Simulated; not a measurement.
# Li3LaBi2Ca2H2Br2, PBEsol: a self-consistent calculation at fixed positions

Program: an electronic-structure code (development build), plane waves with its own PAW datasets. The cell is a stack of two films. It was generated, and needn't be a real material.

## Input

Lengths are in Å, energies in eV and positions fractional. Keys for the starting density, mixing and convergence are left out.

```yaml
crystal:
  lattice:
    - [8.340929, -0.060812, 0.034816]
    - [-0.586888, -4.319425, -0.003176]
    - [0.034379, 0.001184, 8.593071]
  atoms:
    - { symbol: Li, position: [0.358752, 0.962255, 0.370911] }
    - { symbol: Li, position: [0.072971, 0.302924, 0.383355] }
    - { symbol: Li, position: [0.340919, 0.397116, 0.159011] }
    - { symbol: La, position: [0.696427, 0.616467, 0.391498] }
    - { symbol: Bi, position: [0.070862, 0.75985, 0.195609] }
    - { symbol: Bi, position: [0.586339, 0.077467, 0.085834] }
    - { symbol: Ca, position: [0.410846, 0.869328, 0.657927] }
    - { symbol: Ca, position: [0.129209, 0.376504, 0.846054] }
    - { symbol: H, position: [0.264186, 0.298825, 0.636161] }
    - { symbol: H, position: [0.258157, 0.860506, 0.848459] }
    - { symbol: Br, position: [0.937573, 0.83008, 0.677757] }
    - { symbol: Br, position: [0.585562, 0.333665, 0.848805] }
kpoints:
  mp_grid: { grid: [2, 4, 2], shift: [0.5, 0.0, 0.5] }
magnetization:
  spin_polarized: false
scf:
  occupations: { method: gaussian, width: 0.121 }
  lower_state_search: "off"
hamiltonian:
  pseudopotentials: { kind: paw }
  xc: pbesol
basis:
  ecutwfc: 420
```

## Result

- Free energy: -40349.3779 eV per cell, -3362.4482 eV per atom (its zero depends on the PAW datasets)
- Energy extrapolated to zero smearing: -40349.3610 eV per cell
- Valence electrons: 86
- k-points at the start of the run: 8
- Spin: not polarised

Electrons near each atom are the smooth valence density's integral over a sphere (radii in Å: Li 1.40, La 1.40, Bi 1.40, Ca 1.40, H 0.66, Br 1.40). The spheres may overlap, only waves up to 11 Å⁻¹ are summed, and the values aren't ionic charges.

| Atom | Electrons |
|---|---|
| Li 1 | 2.66 |
| Li 2 | 2.61 |
| Li 3 | 2.64 |
| La 4 | 8.12 |
| Bi 5 | 12.93 |
| Bi 6 | 13.05 |
| Ca 7 | 8.49 |
| Ca 8 | 8.38 |
| H 9 | 0.61 |
| H 10 | 0.64 |
| Br 11 | 6.06 |
| Br 12 | 6.28 |

Long-wave Fourier components of the smooth valence density, as its integral over the cell times exp(-iG·r), in electrons:

| h k l | d, Å | Re | Im |
|---|---|---|---|
| 0 0 1 | 8.593 | 7.66 | -4.91 |
| 1 0 0 | 8.273 | -4.33 | -3.33 |
| 1 0 1 | 5.984 | 2.40 | -4.55 |
| 1 0 -1 | 5.936 | -7.53 | 1.86 |
| 0 1 0 | 4.324 | 5.31 | 7.46 |
| 0 0 2 | 4.296 | -13.2 | -6.97 |
| 2 0 0 | 4.136 | 12.9 | -20.0 |
| 1 -1 0 | 4.050 | -11.6 | -9.22 |
| 0 1 -1 | 3.863 | -4.32 | -9.28 |
| 0 1 1 | 3.862 | 9.16 | -12.7 |
| 1 0 2 | 3.825 | -13.1 | 14.2 |
| 1 0 -2 | 3.800 | -9.30 | 4.78 |
| 2 0 1 | 3.739 | -5.17 | -17.2 |
| 2 0 -1 | 3.715 | 17.3 | -15.9 |

This state isn't known to be the ground state.
